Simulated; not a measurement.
# Au2Cr2S4PCuHf, a composed functional: a self-consistent calculation at fixed positions

Program: an electronic-structure code (development build), plane waves with its own PAW datasets. The cell is a stack of two films. It was generated, and needn't be a real material.

## Input

Lengths are in Å, energies in eV and positions fractional. Keys for the starting density, mixing and convergence are left out.

```yaml
crystal:
  lattice:
    - [3.576437, 0.005099, -0.006058]
    - [1.783802, -3.140664, -0.018874]
    - [-0.034077, 0.102916, 20.297715]
  atoms:
    - { symbol: Au, position: [0.250039, 0.794661, 0.050925], spin: 0.0 }
    - { symbol: Au, position: [0.92602, 0.432928, 0.369926], spin: 0.0 }
    - { symbol: Cr, position: [0.568047, 0.128033, 0.21272], spin: 3.0 }
    - { symbol: Cr, position: [0.23759, 0.78722, 0.533342], spin: 3.0 }
    - { symbol: S, position: [0.259451, 0.779842, 0.154743], spin: 0.0 }
    - { symbol: S, position: [0.901934, 0.45069, 0.473222], spin: 0.0 }
    - { symbol: S, position: [0.913541, 0.456669, 0.269986], spin: 0.0 }
    - { symbol: S, position: [0.587484, 0.112143, 0.585998], spin: 0.0 }
    - { symbol: P, position: [0.513157, 0.973022, 0.801785], spin: 0.0 }
    - { symbol: Cu, position: [0.519458, 0.98892, 0.930744], spin: 1.0 }
    - { symbol: Hf, position: [0.158863, 0.648101, 0.726777], spin: 0.0 }
kpoints:
  mp_grid: { grid: [6, 6, 1], shift: [0.0, 0.5, 0.5] }
magnetization:
  spin_polarized: true
scf:
  occupations: { method: cold, width: 0.1168 }
hamiltonian:
  pseudopotentials: { kind: paw }
  xc: { exchange: r2scan, correlation: pbesol }
basis:
  ecutwfc: 500
```

## Result

- Free energy: -59907.7966 eV per cell, -5446.1633 eV per atom (its zero depends on the PAW datasets)
- Energy extrapolated to zero smearing: -59907.7965 eV per cell
- Valence electrons: 140
- k-points at the start of the run: 18
- Spin: collinear
- Total spin moment of the cell: about 6.6 μB

Electrons near each atom are the smooth valence density's integral over a sphere (radii in Å: Au 1.40, Cr 1.40, S 1.32, P 1.39, Cu 1.40, Hf 1.40). The spheres may overlap, only waves up to 11 Å⁻¹ are summed, and the values aren't ionic charges. The spin moments are the program's own, from other spheres that don't overlap.

| Atom | Electrons | Spin moment, μB |
|---|---|---|
| Au 1 | 17.90 | -0.01 |
| Au 2 | 18.42 | -0.02 |
| Cr 3 | 13.48 | 2.73 |
| Cr 4 | 13.52 | 2.71 |
| S 5 | 5.84 | -0.07 |
| S 6 | 5.86 | -0.06 |
| S 7 | 6.03 | -0.05 |
| S 8 | 5.52 | -0.05 |
| P 9 | 4.63 | -0.01 |
| Cu 10 | 17.97 | 0.01 |
| Hf 11 | 23.81 | 0.22 |

Long-wave Fourier components of the smooth valence density, as its integral over the cell times exp(-iG·r), in electrons:

| h k l | d, Å | Re | Im |
|---|---|---|---|
| 0 0 1 | 20.297 | 1.33 | -0.85 |
| 0 0 2 | 10.148 | -1.41 | -1.31 |
| 0 0 3 | 6.766 | 8.40 | -8.02 |
| 0 0 4 | 5.074 | 22.0 | 8.84 |
| 0 0 5 | 4.059 | -7.78 | 30.5 |
| 0 0 6 | 3.383 | -26.0 | -42.1 |
| 0 1 0 | 3.143 | 4.58 | 24.1 |
| 1 0 0 | 3.112 | -2.11 | -23.3 |
| 0 1 -1 | 3.111 | 48.0 | 4.38 |
| 1 1 0 | 3.105 | -2.07 | 9.69 |
| 0 1 1 | 3.101 | 5.93 | 9.05 |
| 1 0 1 | 3.077 | -7.56 | -7.15 |
| 1 0 -1 | 3.075 | -44.1 | -4.01 |
| 1 1 -1 | 3.073 | 14.9 | 0.23 |

This state isn't known to be the ground state.
